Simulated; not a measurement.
# ClI2NLi6, a composed functional: a self-consistent calculation at fixed positions

Program: an electronic-structure code (development build), plane waves with its own PAW datasets. The cell is a known structure type with other elements put in, then strained and with its atoms displaced. It was generated, and needn't be a real material.

## Input

Lengths are in Å, energies in eV and positions fractional. Keys for the starting density, mixing and convergence are left out.

```yaml
crystal:
  lattice:
    - [-3.6e-05, 4.598449, 4.597641]
    - [4.600803, -0.000592, 4.598197]
    - [4.602, 4.600201, -0.001789]
  atoms:
    - { symbol: Cl, position: [0.031211, 0.996073, 0.958696] }
    - { symbol: I, position: [0.757595, 0.765725, 0.719946] }
    - { symbol: I, position: [0.236256, 0.263864, 0.258249] }
    - { symbol: "N", position: [0.502097, 0.501137, 0.508758] }
    - { symbol: Li, position: [0.682075, 0.334014, 0.693651] }
    - { symbol: Li, position: [0.678273, 0.286586, 0.340872] }
    - { symbol: Li, position: [0.321835, 0.680268, 0.322085] }
    - { symbol: Li, position: [0.309817, 0.653419, 0.707723] }
    - { symbol: Li, position: [0.71984, 0.640807, 0.340878] }
    - { symbol: Li, position: [0.312943, 0.329842, 0.684172] }
kpoints:
  mp_grid: { grid: [4, 4, 4], shift: [0.0, 0.0, 0.0] }
magnetization:
  spin_polarized: false
scf:
  occupations: { method: fermi_dirac }
  lower_state_search: "off"
hamiltonian:
  pseudopotentials: { kind: paw }
  xc: { exchange: r2scan, correlation: pbe }
basis:
  ecutwfc: 500
```

## Result

- Free energy: -17764.1015 eV per cell, -1776.4101 eV per atom (its zero depends on the PAW datasets)
- Energy extrapolated to zero smearing: -17764.1015 eV per cell
- Valence electrons: 64
- k-points at the start of the run: 36
- Spin: not polarised

Electrons near each atom are the smooth valence density's integral over a sphere (radii in Å: Cl 1.28, I 1.40, N 1.02, Li 1.40). The spheres may overlap, only waves up to 11 Å⁻¹ are summed, and the values aren't ionic charges.

| Atom | Electrons |
|---|---|
| Cl 1 | 6.23 |
| I 2 | 15.13 |
| I 3 | 15.13 |
| N 4 | 5.26 |
| Li 5 | 3.57 |
| Li 6 | 3.26 |
| Li 7 | 3.49 |
| Li 8 | 3.78 |
| Li 9 | 3.61 |
| Li 10 | 3.66 |

Long-wave Fourier components of the smooth valence density, as its integral over the cell times exp(-iG·r), in electrons:

| h k l | d, Å | Re | Im |
|---|---|---|---|
| 0 0 1 | 5.313 | -8.81 | 2.12 |
| 0 1 0 | 5.311 | -5.76 | -0.32 |
| 1 0 0 | 5.311 | -2.67 | -0.95 |
| 1 1 1 | 5.311 | -3.27 | 1.10 |
| 0 1 1 | 4.601 | -10.7 | 1.39 |
| 1 0 1 | 4.600 | -10.7 | -3.49 |
| 1 1 0 | 4.599 | -10.5 | 1.74 |
| 1 1 2 | 3.253 | 27.7 | 2.18 |
| 1 0 -1 | 3.253 | 27.6 | -2.91 |
| 0 1 -1 | 3.253 | 28.7 | -3.24 |
| 1 -1 0 | 3.253 | 28.3 | 1.14 |
| 1 2 1 | 3.252 | 28.9 | -3.23 |
| 2 1 1 | 3.251 | 28.0 | 0.80 |
| 0 1 2 | 2.775 | 4.41 | 2.10 |

This state isn't known to be the ground state.
